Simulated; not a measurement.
# Ni, a composed functional: a self-consistent calculation at fixed positions

Program: an electronic-structure code (development build), plane waves with its own PAW datasets. The cell is a known structure type with other elements put in, then strained and with its atoms displaced. It was generated, and needn't be a real material.

## Input

Lengths are in Å, energies in eV and positions fractional. Keys for the starting density, mixing and convergence are left out.

```yaml
crystal:
  lattice:
    - [-0.049067, 1.743141, 1.738323]
    - [1.773406, -0.044998, 1.734255]
    - [1.785874, 1.75154, -0.057466]
  atoms:
    - { symbol: Ni, position: [0.013334, 0.078193, 0.949651] }
kpoints:
  mp_grid: { grid: [8, 8, 8], shift: [0.5, 0.0, 0.5] }
magnetization:
  spin_polarized: false
scf:
  occupations: { method: fermi_dirac }
  lower_state_search: "off"
hamiltonian:
  pseudopotentials: { kind: paw }
  xc: { exchange: rpbe, correlation: pbe }
basis:
  ecutwfc: 420
```

## Result

- Free energy: -5844.7176 eV per cell, -5844.7176 eV per atom (its zero depends on the PAW datasets)
- Energy extrapolated to zero smearing: -5844.6739 eV per cell
- Valence electrons: 18
- k-points at the start of the run: 256
- Spin: not polarised

Electrons near each atom are the smooth valence density's integral over a sphere (radii in Å: Ni 1.38). The spheres may overlap, only waves up to 11 Å⁻¹ are summed, and the values aren't ionic charges.

| Atom | Electrons |
|---|---|
| Ni 1 | 17.88 |

Long-wave Fourier components of the smooth valence density, as its integral over the cell times exp(-iG·r), in electrons:

| h k l | d, Å | Re | Im |
|---|---|---|---|
| 0 0 1 | 2.085 | 10.3 | 3.36 |
| 1 0 0 | 2.071 | 10.7 | -0.90 |
| 0 1 0 | 2.066 | 9.45 | -5.05 |
| 1 1 1 | 1.996 | 10.1 | -2.67 |
| 0 1 1 | 1.803 | 9.39 | -1.66 |
| 1 0 1 | 1.769 | 9.12 | 2.16 |
| 1 1 0 | 1.764 | 7.84 | -5.08 |
| 1 0 -1 | 1.283 | 5.80 | -2.45 |
| 1 -1 0 | 1.276 | 5.73 | 2.48 |
| 0 1 -1 | 1.269 | 4.27 | -4.47 |
| 1 1 2 | 1.250 | 6.03 | 0.35 |
| 1 2 1 | 1.239 | 4.36 | -4.06 |
| 2 1 1 | 1.230 | 5.54 | -1.97 |
| 1 -1 -1 | 1.097 | 4.72 | 0.43 |

This state isn't known to be the ground state.
